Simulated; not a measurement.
# Ba2O6NaOs, a composed functional: a self-consistent calculation at fixed positions

Program: an electronic-structure code (development build), plane waves with its own PAW datasets. The cell matches entry 1535159 of the Crystallography Open Database, at 0.981 times its volume per atom.

## Input

Lengths are in Å, energies in eV and positions fractional. Keys for the starting density, mixing and convergence are left out.

```yaml
crystal:
  lattice:
    - [0.0, 4.116834, 4.116834]
    - [4.116834, 0.0, 4.116834]
    - [4.116834, 4.116834, 0.0]
  atoms:
    - { symbol: Ba, position: [0.25, 0.25, 0.25] }
    - { symbol: Ba, position: [0.75, 0.75, 0.75] }
    - { symbol: O, position: [0.7744, 0.2256, 0.2256] }
    - { symbol: O, position: [0.2256, 0.7744, 0.2256] }
    - { symbol: O, position: [0.2256, 0.7744, 0.7744] }
    - { symbol: O, position: [0.7744, 0.2256, 0.7744] }
    - { symbol: O, position: [0.2256, 0.2256, 0.7744] }
    - { symbol: O, position: [0.7744, 0.7744, 0.2256] }
    - { symbol: Na, position: [0.5, 0.5, 0.5] }
    - { symbol: Os, position: [0.0, 0.0, 0.0] }
kpoints:
  mp_grid: { grid: [4, 4, 4], shift: [0.0, 0.0, 0.0] }
magnetization:
  spin_polarized: false
scf:
  occupations: { method: fermi_dirac, width: 0.1363 }
  lower_state_search: "off"
hamiltonian:
  pseudopotentials: { kind: paw }
  xc: { exchange: r2scan, correlation: pbe }
total_charge: 2
basis:
  ecutwfc: 500
```

## Result

- Free energy: -28248.5226 eV per cell, -2824.8523 eV per atom (its zero depends on the PAW datasets)
- Energy extrapolated to zero smearing: -28248.3518 eV per cell
- Valence electrons: 79
- k-points at the start of the run: 8
- Spin: not polarised

Electrons near each atom are the smooth valence density's integral over a sphere (radii in Å: Ba 1.40, O 0.95, Na 1.40, Os 1.40). The spheres may overlap, only waves up to 11 Å⁻¹ are summed, and the values aren't ionic charges.

| Atom | Electrons |
|---|---|
| Ba 1 | 7.26 |
| Ba 2 | 7.26 |
| O 3 | 5.66 |
| O 4 | 5.66 |
| O 5 | 5.66 |
| O 6 | 5.66 |
| O 7 | 5.66 |
| O 8 | 5.66 |
| Na 9 | 8.58 |
| Os 10 | 16.24 |

Long-wave Fourier components of the smooth valence density, as its integral over the cell times exp(-iG·r), in electrons:

| h k l | d, Å | Re | Im |
|---|---|---|---|
| 0 0 1 | 4.754 | 9.18 | 0.00 |
| 0 1 0 | 4.754 | 9.18 | 0.00 |
| 1 0 0 | 4.754 | 9.18 | 0.00 |
| 1 1 1 | 4.754 | 9.18 | 0.00 |
| 0 1 1 | 4.117 | 18.7 | 0.00 |
| 1 0 1 | 4.117 | 18.7 | 0.00 |
| 1 1 0 | 4.117 | 18.7 | 0.00 |
| 1 2 1 | 2.911 | 13.6 | 0.00 |
| 2 1 1 | 2.911 | 13.6 | 0.00 |
| 0 1 -1 | 2.911 | 13.6 | 0.00 |
| 1 0 -1 | 2.911 | 13.6 | 0.00 |
| 1 1 2 | 2.911 | 13.6 | 0.00 |
| 1 -1 0 | 2.911 | 13.6 | 0.00 |
| 0 1 2 | 2.482 | -0.24 | 0.00 |

This state isn't known to be the ground state.
